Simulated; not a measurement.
# CoHf, PBE: a self-consistent calculation at fixed positions

Program: an electronic-structure code (development build), plane waves with its own PAW datasets. The cell is a known structure type with other elements put in, at an estimated volume. It was generated, and needn't be a real material.

## Input

Lengths are in Å, energies in eV and positions fractional. Keys for the starting density, mixing and convergence are left out.

```yaml
crystal:
  lattice:
    - [3.313804, 0.0, 0.0]
    - [0.0, 3.313804, 0.0]
    - [0.0, 0.0, 3.313804]
  atoms:
    - { symbol: Co, position: [0.0, 0.0, 0.0] }
    - { symbol: Hf, position: [0.5, 0.5, 0.5] }
kpoints:
  mp_grid: { grid: [5, 5, 5], shift: [0.5, 0.5, 0.5] }
magnetization:
  spin_polarized: false
scf:
  occupations: { method: fermi_dirac }
  lower_state_search: "off"
hamiltonian:
  pseudopotentials: { kind: paw }
  xc: pbe
basis:
  ecutwfc: 420
```

## Result

- Free energy: -20847.9883 eV per cell, -10423.9942 eV per atom (its zero depends on the PAW datasets)
- Energy extrapolated to zero smearing: -20847.9574 eV per cell
- Valence electrons: 43
- k-points at the start of the run: 10
- Spin: not polarised

Electrons near each atom are the smooth valence density's integral over a sphere (radii in Å: Co 1.39, Hf 1.40). The spheres may overlap, only waves up to 11 Å⁻¹ are summed, and the values aren't ionic charges.

| Atom | Electrons |
|---|---|
| Co 1 | 16.51 |
| Hf 2 | 23.75 |

Long-wave Fourier components of the smooth valence density, as its integral over the cell times exp(-iG·r), in electrons:

| h k l | d, Å | Re | Im |
|---|---|---|---|
| 0 0 1 | 3.314 | -5.17 | 0.00 |
| 0 1 0 | 3.314 | -5.17 | 0.00 |
| 1 0 0 | 3.314 | -5.17 | 0.00 |
| 0 1 1 | 2.343 | 25.1 | 0.00 |
| 0 1 -1 | 2.343 | 25.1 | 0.00 |
| 1 0 1 | 2.343 | 25.1 | 0.00 |
| 1 0 -1 | 2.343 | 25.1 | 0.00 |
| 1 1 0 | 2.343 | 25.1 | 0.00 |
| 1 -1 0 | 2.343 | 25.1 | 0.00 |
| 1 1 1 | 1.913 | -2.42 | 0.00 |
| 1 1 -1 | 1.913 | -2.42 | 0.00 |
| 1 -1 1 | 1.913 | -2.42 | 0.00 |
| 1 -1 -1 | 1.913 | -2.42 | 0.00 |
| 0 0 2 | 1.657 | 17.3 | 0.00 |

This state isn't known to be the ground state.
